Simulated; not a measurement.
# Li2N2O5, PBE: a self-consistent calculation at fixed positions

Program: an electronic-structure code (development build), plane waves with its own PAW datasets. The cell is a crystal's, with a point defect. It was generated, and needn't be a real material.

## Input

Lengths are in Å, energies in eV and positions fractional. Keys for the starting density, mixing and convergence are left out.

```yaml
crystal:
  lattice:
    - [2.011461, -4.462856, 0.055207]
    - [-0.074464, 2.692187, -4.074822]
    - [5.903872, -0.072909, 0.061584]
  atoms:
    - { symbol: Li, position: [0.010565, 0.001035, 0.974527] }
    - { symbol: Li, position: [0.00682, 0.5065, 0.510641] }
    - { symbol: "N", position: [0.499598, 0.742225, 0.760973] }
    - { symbol: "N", position: [0.477106, 0.252781, 0.255517] }
    - { symbol: O, position: [0.001635, 0.738524, 0.728497] }
    - { symbol: O, position: [0.511961, 0.254323, 0.754279] }
    - { symbol: O, position: [0.02203, 0.287418, 0.744408] }
    - { symbol: O, position: [0.997841, 0.238626, 0.271454] }
    - { symbol: O, position: [0.011763, 0.748944, 0.251538] }
kpoints:
  mp_grid: { grid: [5, 5, 4], shift: [0.0, 0.0, 0.5] }
magnetization:
  spin_polarized: false
scf:
  occupations: { method: fermi_dirac }
  lower_state_search: "off"
hamiltonian:
  pseudopotentials: { kind: paw }
  xc: pbe
basis:
  ecutwfc: 420
```

## Result

- Free energy: -3987.1502 eV per cell, -443.0167 eV per atom (its zero depends on the PAW datasets)
- Energy extrapolated to zero smearing: -3986.9512 eV per cell
- Valence electrons: 46
- k-points at the start of the run: 50
- Spin: not polarised

Electrons near each atom are the smooth valence density's integral over a sphere (radii in Å: Li 1.40, N 1.02, O 0.95). The spheres may overlap, only waves up to 11 Å⁻¹ are summed, and the values aren't ionic charges.

| Atom | Electrons |
|---|---|
| Li 1 | 3.85 |
| Li 2 | 5.07 |
| N 3 | 3.92 |
| N 4 | 3.92 |
| O 5 | 5.26 |
| O 6 | 5.22 |
| O 7 | 5.22 |
| O 8 | 5.20 |
| O 9 | 5.19 |

Long-wave Fourier components of the smooth valence density, as its integral over the cell times exp(-iG·r), in electrons:

| h k l | d, Å | Re | Im |
|---|---|---|---|
| 0 0 1 | 5.193 | -1.46 | 5.92 |
| 1 -1 0 | 4.087 | -0.50 | -5.15 |
| 0 1 0 | 4.053 | -1.62 | -4.84 |
| 1 0 1 | 4.046 | -2.33 | -4.63 |
| 1 -1 1 | 3.771 | 1.85 | -1.22 |
| 1 0 0 | 3.684 | 11.6 | -1.43 |
| 0 1 1 | 3.654 | 1.85 | -1.56 |
| 0 1 -1 | 2.875 | 5.48 | 1.75 |
| 1 0 2 | 2.855 | -2.75 | 0.07 |
| 1 -1 -1 | 2.844 | 5.39 | 0.96 |
| 0 0 2 | 2.596 | -20.3 | 0.85 |
| 1 -1 2 | 2.541 | -1.33 | 4.67 |
| 1 0 -1 | 2.497 | -1.11 | 3.18 |
| 0 1 2 | 2.476 | 2.69 | 4.60 |

This state isn't known to be the ground state.
